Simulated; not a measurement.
# Sr4Zn4As6, r2SCAN: a self-consistent calculation at fixed positions

Program: an electronic-structure code (development build), plane waves with its own PAW datasets. The cell is a slab in vacuum. It was generated, and needn't be a real material.

## Input

Lengths are in Å, energies in eV and positions fractional. Keys for the starting density, mixing and convergence are left out.

```yaml
crystal:
  lattice:
    - [8.187844, 0.0, 0.0]
    - [-2.634757, -11.190149, 0.0]
    - [0.0, 0.0, 16.212859]
  atoms:
    - { symbol: Sr, position: [0.925008, 0.174568, 0.165724] }
    - { symbol: Sr, position: [0.194379, 0.56308, 0.1374] }
    - { symbol: Sr, position: [0.736886, 0.930395, 0.048075] }
    - { symbol: Sr, position: [0.274717, 0.010302, 0.035081] }
    - { symbol: Zn, position: [0.801934, 0.596424, 0.080138] }
    - { symbol: Zn, position: [0.23405, 0.321398, 0.011186] }
    - { symbol: Zn, position: [0.538309, 0.477015, 0.203986] }
    - { symbol: Zn, position: [0.572083, 0.294645, 0.100666] }
    - { symbol: As, position: [0.087042, 0.792437, 0.10599] }
    - { symbol: As, position: [0.05896, 0.946977, 0.184785] }
    - { symbol: As, position: [0.583917, 0.050362, 0.157913] }
    - { symbol: As, position: [0.524128, 0.666437, 0.144873] }
    - { symbol: As, position: [0.286705, 0.301628, 0.153708] }
    - { symbol: As, position: [0.793309, 0.420101, 0.151963] }
kpoints:
  mp_grid: { grid: [3, 2, 1], shift: [0.0, 0.5, 0.0] }
magnetization:
  spin_polarized: false
scf:
  occupations: { method: fermi_dirac }
  lower_state_search: "off"
hamiltonian:
  pseudopotentials: { kind: paw }
  xc: r2scan
basis:
  ecutwfc: 500
```

## Result

- Free energy: -56710.2330 eV per cell, -4050.7309 eV per atom (its zero depends on the PAW datasets)
- Energy extrapolated to zero smearing: -56710.0854 eV per cell
- Valence electrons: 178
- k-points at the start of the run: 3
- Spin: not polarised

Electrons near each atom are the smooth valence density's integral over a sphere (radii in Å: Sr 1.40, Zn 1.40, As 1.40). The spheres may overlap, only waves up to 11 Å⁻¹ are summed, and the values aren't ionic charges.

| Atom | Electrons |
|---|---|
| Sr 1 | 8.08 |
| Sr 2 | 8.07 |
| Sr 3 | 8.05 |
| Sr 4 | 8.06 |
| Zn 5 | 11.08 |
| Zn 6 | 11.06 |
| Zn 7 | 11.21 |
| Zn 8 | 11.30 |
| As 9 | 14.18 |
| As 10 | 14.09 |
| As 11 | 14.02 |
| As 12 | 14.03 |
| As 13 | 14.12 |
| As 14 | 14.31 |

Long-wave Fourier components of the smooth valence density, as its integral over the cell times exp(-iG·r), in electrons:

| h k l | d, Å | Re | Im |
|---|---|---|---|
| 0 0 1 | 16.213 | 116 | -117 |
| 0 1 0 | 11.190 | -9.40 | -12.0 |
| 0 1 1 | 9.210 | -11.1 | 2.53 |
| 0 1 -1 | 9.210 | 1.97 | -15.7 |
| 0 0 2 | 8.106 | -4.88 | -131 |
| 1 0 0 | 7.970 | -8.39 | -0.39 |
| 1 -1 0 | 7.334 | 23.6 | -23.3 |
| 1 0 1 | 7.152 | 2.72 | 5.04 |
| 1 0 -1 | 7.152 | -9.41 | -11.0 |
| 1 -1 1 | 6.682 | -2.33 | -30.1 |
| 1 -1 -1 | 6.682 | 28.7 | -3.24 |
| 0 1 2 | 6.565 | 2.00 | 13.0 |
| 0 1 -2 | 6.565 | 8.04 | -7.86 |
| 1 1 0 | 5.886 | 10.8 | 6.72 |

This state isn't known to be the ground state.
